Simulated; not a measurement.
# La2F6, r2SCAN +U: a self-consistent calculation at fixed positions

Program: an electronic-structure code (development build), plane waves with its own PAW datasets. The cell is strained, with displaced atoms. It was generated, and needn't be a real material.

## Input

Lengths are in Å, energies in eV and positions fractional. Keys for the starting density, mixing and convergence are left out.

```yaml
crystal:
  lattice:
    - [2.100056, 3.6868, -0.00943]
    - [-2.079935, 3.675183, 0.00054]
    - [-0.017675, -0.0091, 7.449251]
  atoms:
    - { symbol: La, position: [0.338829, 0.335069, 0.232759] }
    - { symbol: La, position: [0.68375, 0.704821, 0.749509] }
    - { symbol: F, position: [0.057727, 0.972535, 0.272459] }
    - { symbol: F, position: [0.007752, 0.987408, 0.75721] }
    - { symbol: F, position: [0.347672, 0.318603, 0.578197] }
    - { symbol: F, position: [0.661242, 0.753759, 0.047185] }
    - { symbol: F, position: [0.325395, 0.325523, 0.935774] }
    - { symbol: F, position: [0.6572, 0.745623, 0.436667] }
kpoints:
  mp_grid: { grid: [5, 5, 3], shift: [0.5, 0.5, 0.5] }
magnetization:
  spin_polarized: false
scf:
  occupations: { method: fermi_dirac }
  lower_state_search: "off"
hamiltonian:
  pseudopotentials: { kind: paw }
  xc: r2scan
  hubbard:
    projectors: all-electron-ortho-atomic
    sites: [{ species: La, l: f, u_eff: 2.99 }]
basis:
  ecutwfc: 500
```

## Result

- Free energy: -17404.5483 eV per cell, -2175.5685 eV per atom (its zero depends on the PAW datasets)
- Energy extrapolated to zero smearing: -17404.5483 eV per cell
- Valence electrons: 64
- k-points at the start of the run: 38
- Spin: not polarised

Electrons near each atom are the smooth valence density's integral over a sphere (radii in Å: La 1.40, F 0.96). The spheres may overlap, only waves up to 11 Å⁻¹ are summed, and the values aren't ionic charges.

| Atom | Electrons |
|---|---|
| La 1 | 8.06 |
| La 2 | 8.12 |
| F 3 | 6.77 |
| F 4 | 6.79 |
| F 5 | 6.74 |
| F 6 | 6.79 |
| F 7 | 6.79 |
| F 8 | 6.75 |

Eigenvalues of the Hubbard occupation matrices (for one spin):

- La 1 4f: 0.01 0.01 0.01 0.01 0.01 0.01 0.03
- La 2 4f: 0.01 0.01 0.01 0.01 0.01 0.02 0.03

Long-wave Fourier components of the smooth valence density, as its integral over the cell times exp(-iG·r), in electrons:

| h k l | d, Å | Re | Im |
|---|---|---|---|
| 0 0 1 | 7.449 | 0.68 | 1.44 |
| 0 0 2 | 3.725 | -5.55 | 1.34 |
| 1 1 0 | 3.681 | -11.3 | 3.96 |
| 1 0 0 | 3.643 | -6.00 | -2.25 |
| 0 1 0 | 3.626 | 2.52 | 3.30 |
| 1 1 -1 | 3.303 | -1.10 | 1.43 |
| 1 1 1 | 3.297 | -2.29 | 0.11 |
| 1 0 -1 | 3.280 | 2.02 | -0.99 |
| 1 0 1 | 3.266 | -2.43 | 0.01 |
| 0 1 1 | 3.264 | -0.09 | -1.49 |
| 0 1 -1 | 3.257 | -1.53 | 0.60 |
| 1 1 -2 | 2.621 | -18.4 | -0.43 |
| 1 1 2 | 2.615 | -14.0 | 2.83 |
| 1 0 -2 | 2.611 | -13.3 | 0.39 |

This state isn't known to be the ground state.
